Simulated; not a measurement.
# Ga4I, r2SCAN with spin-orbit coupling: a self-consistent calculation at fixed positions

Program: an electronic-structure code (development build), plane waves with its own PAW datasets. The cell is a known structure type with other elements put in, at an estimated volume. It was generated, and needn't be a real material.

## Input

Lengths are in Å, energies in eV and positions fractional. Keys for the starting density, mixing and convergence are left out.

```yaml
crystal:
  lattice:
    - [0.0, 4.610059, 0.0]
    - [4.610059, 0.0, 0.0]
    - [2.305029, 2.305029, -5.582823]
  atoms:
    - { symbol: Ga, position: [0.38, 0.38, 0.24] }
    - { symbol: Ga, position: [0.62, 0.62, 0.76] }
    - { symbol: I, position: [0.0, 0.0, 0.0] }
    - { symbol: Ga, position: [0.75, 0.25, 0.5] }
    - { symbol: Ga, position: [0.25, 0.75, 0.5] }
kpoints:
  mp_grid: { grid: [4, 4, 3], shift: [0.5, 0.5, 0.5] }
magnetization:
  noncollinear: true
  spin_orbit: true
scf:
  occupations: { method: fermi_dirac, width: 0.0101 }
hamiltonian:
  pseudopotentials: { kind: paw_fr }
  xc: r2scan
basis:
  ecutwfc: 500
```

## Result

- Free energy: -22666.4927 eV per cell, -4533.2985 eV per atom (its zero depends on the PAW datasets)
- Energy extrapolated to zero smearing: -22666.4910 eV per cell
- Valence electrons: 69
- k-points at the start of the run: 16
- Spin: spinor wavefunctions, with every site's spin moment under 0.01 μB

Electrons near each atom are the smooth valence density's integral over a sphere (radii in Å: Ga 1.40, I 1.40). The spheres may overlap, only waves up to 11 Å⁻¹ are summed, and the values aren't ionic charges.

| Atom | Electrons |
|---|---|
| Ga 1 | 11.85 |
| Ga 2 | 11.85 |
| I 3 | 15.02 |
| Ga 4 | 11.83 |
| Ga 5 | 11.83 |

Long-wave Fourier components of the smooth valence density, as its integral over the cell times exp(-iG·r), in electrons:

| h k l | d, Å | Re | Im |
|---|---|---|---|
| 0 0 1 | 5.583 | -7.10 | 0.00 |
| 0 1 0 | 4.261 | -2.60 | 0.00 |
| 0 1 1 | 4.261 | -2.61 | 0.00 |
| 1 0 0 | 4.261 | -2.60 | 0.00 |
| 1 0 1 | 4.261 | -2.61 | 0.00 |
| 1 1 1 | 3.260 | 10.9 | 0.00 |
| 1 -1 0 | 3.260 | 10.9 | 0.00 |
| 0 1 2 | 2.896 | 21.1 | 0.00 |
| 1 0 2 | 2.896 | 21.1 | 0.00 |
| 0 1 -1 | 2.896 | 21.1 | 0.00 |
| 1 0 -1 | 2.896 | 21.1 | 0.00 |
| 1 1 2 | 2.815 | 28.1 | 0.00 |
| 1 1 0 | 2.815 | 28.1 | 0.00 |
| 1 -1 1 | 2.815 | 28.1 | 0.00 |

A later search on this cell and these settings reached a state 1.8 meV per atom lower, so the state above isn't the ground state.
